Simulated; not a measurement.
# Pt3Y3Sn3, r2SCAN: a self-consistent calculation at fixed positions

Program: an electronic-structure code (development build), plane waves with its own PAW datasets. The cell is a known structure type with other elements put in, then strained and with its atoms displaced. It was generated, and needn't be a real material.

## Input

Lengths are in Å, energies in eV and positions fractional. Keys for the starting density, mixing and convergence are left out.

```yaml
crystal:
  lattice:
    - [7.980779, 0.037304, -0.010823]
    - [-3.958083, 6.879653, -0.008162]
    - [-0.005413, -0.007839, 4.010649]
  atoms:
    - { symbol: Pt, position: [0.966416, 0.009228, 0.559016] }
    - { symbol: "Y", position: [0.618893, 0.998284, 0.523007] }
    - { symbol: "Y", position: [0.397414, 0.382797, 0.490611] }
    - { symbol: "Y", position: [0.976248, 0.58995, 0.469295] }
    - { symbol: Sn, position: [0.236739, 0.989003, 0.959887] }
    - { symbol: Sn, position: [0.730585, 0.712182, 0.948892] }
    - { symbol: Sn, position: [0.97051, 0.227141, 0.968295] }
    - { symbol: Pt, position: [0.316036, 0.704638, 0.960064] }
    - { symbol: Pt, position: [0.670697, 0.314507, 0.988832] }
kpoints:
  mp_grid: { grid: [3, 3, 5], shift: [0.5, 0.5, 0.5] }
magnetization:
  spin_polarized: false
scf:
  occupations: { method: fermi_dirac, width: 0.0909 }
  lower_state_search: "off"
hamiltonian:
  pseudopotentials: { kind: paw }
  xc: r2scan
basis:
  ecutwfc: 500
```

## Result

- Free energy: -67313.2456 eV per cell, -7479.2495 eV per atom (its zero depends on the PAW datasets)
- Energy extrapolated to zero smearing: -67313.1978 eV per cell
- Valence electrons: 129
- k-points at the start of the run: 23
- Spin: not polarised

Electrons near each atom are the smooth valence density's integral over a sphere (radii in Å: Pt 1.40, Y 1.40, Sn 1.40). The spheres may overlap, only waves up to 11 Å⁻¹ are summed, and the values aren't ionic charges.

| Atom | Electrons |
|---|---|
| Pt 1 | 17.25 |
| Y 2 | 8.84 |
| Y 3 | 8.67 |
| Y 4 | 8.72 |
| Sn 5 | 12.27 |
| Sn 6 | 12.29 |
| Sn 7 | 12.47 |
| Pt 8 | 16.92 |
| Pt 9 | 16.97 |

Long-wave Fourier components of the smooth valence density, as the integral over the cell of the density times exp(-iG·r), in electrons:

| h k l | d, Å | Re | Im |
|---|---|---|---|
| 1 0 0 | 6.936 | 8.24 | 7.18 |
| 0 1 0 | 6.898 | 11.1 | -0.78 |
| 1 -1 0 | 6.880 | 0.58 | 0.06 |
| 0 0 1 | 4.011 | 22.8 | 16.2 |
| 1 1 0 | 4.001 | 25.5 | -7.35 |
| 2 -1 0 | 3.990 | 15.3 | 13.1 |
| 1 -2 0 | 3.969 | 15.4 | 6.26 |
| 1 0 -1 | 3.478 | -9.61 | -5.31 |
| 0 1 -1 | 3.473 | -5.49 | -5.44 |
| 2 0 0 | 3.468 | -5.43 | 4.85 |
| 1 0 1 | 3.466 | -10.5 | 0.32 |
| 1 -1 -1 | 3.465 | -13.5 | -9.74 |
| 1 -1 1 | 3.464 | -19.7 | -1.47 |
| 0 1 1 | 3.461 | -10.9 | 9.03 |

This state isn't known to be the ground state.
